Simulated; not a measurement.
# TiLa3O, a composed functional: a self-consistent calculation at fixed positions

Program: an electronic-structure code (development build), plane waves with its own PAW datasets. The cell is a known structure type with other elements put in, at an estimated volume. It was generated, and needn't be a real material.

## Input

Lengths are in Å, energies in eV and positions fractional. Keys for the starting density, mixing and convergence are left out.

```yaml
crystal:
  lattice:
    - [5.0129836, 0.0, 0.0]
    - [0.0, 5.0129836, 0.0]
    - [0.0, 0.0, 5.0129836]
  atoms:
    - { symbol: Ti, position: [0.5, 0.5, 0.5], spin: 1.0 }
    - { symbol: La, position: [0.5, 0.0, 0.0] }
    - { symbol: La, position: [0.0, 0.5, 0.0] }
    - { symbol: La, position: [0.0, 0.0, 0.5] }
    - { symbol: O, position: [0.0, 0.0, 0.0] }
kpoints:
  mp_grid: { grid: [4, 4, 4], shift: [0, 0, 0] }
magnetization:
  spin_polarized: true
scf:
  occupations: { method: fermi_dirac, width: 0.023 }
hamiltonian:
  pseudopotentials: { kind: paw }
  xc:
    exchange: hjs_pbesol
    correlation: pbesol
    exx: { coeff: 0.259, omega: 0.25 }
basis:
  ecutwfc: 420
```

## Result

- Free energy: -21617.3860 eV per cell, -4323.4772 eV per atom (its zero depends on the PAW datasets)
- Energy extrapolated to zero smearing: -21617.3843 eV per cell
- Valence electrons: 51
- k-points at the start of the run: 10
- Spin: collinear
- Total spin moment of the cell: about 1.9 μB

Electrons near each atom are the smooth valence density's integral over a sphere (radii in Å: Ti 1.40, La 1.40, O 0.95). The spheres may overlap, only waves up to 11 Å⁻¹ are summed, and the values aren't ionic charges. The spin moments are the program's own, from other spheres that don't overlap.

| Atom | Electrons | Spin moment, μB |
|---|---|---|
| Ti 1 | 10.55 | 1.82 |
| La 2 | 8.28 | -0.01 |
| La 3 | 8.28 | -0.01 |
| La 4 | 8.28 | -0.01 |
| O 5 | 5.72 | 0.00 |

Long-wave Fourier components of the smooth valence density, as its integral over the cell times exp(-iG·r), in electrons:

| h k l | d, Å | Re | Im |
|---|---|---|---|
| 0 0 1 | 5.013 | 2.92 | 0.00 |
| 0 1 0 | 5.013 | 2.92 | 0.00 |
| 1 0 0 | 5.013 | 2.92 | 0.00 |
| 0 1 1 | 3.545 | 7.90 | 0.00 |
| 0 1 -1 | 3.545 | 7.90 | 0.00 |
| 1 0 1 | 3.545 | 7.90 | 0.00 |
| 1 0 -1 | 3.545 | 7.90 | 0.00 |
| 1 1 0 | 3.545 | 7.90 | 0.00 |
| 1 -1 0 | 3.545 | 7.90 | 0.00 |
| 1 1 1 | 2.894 | -13.6 | 0.00 |
| 1 1 -1 | 2.894 | -13.6 | 0.00 |
| 1 -1 1 | 2.894 | -13.6 | 0.00 |
| 1 -1 -1 | 2.894 | -13.6 | 0.00 |
| 0 0 2 | 2.506 | 18.4 | 0.00 |

This state isn't known to be the ground state.
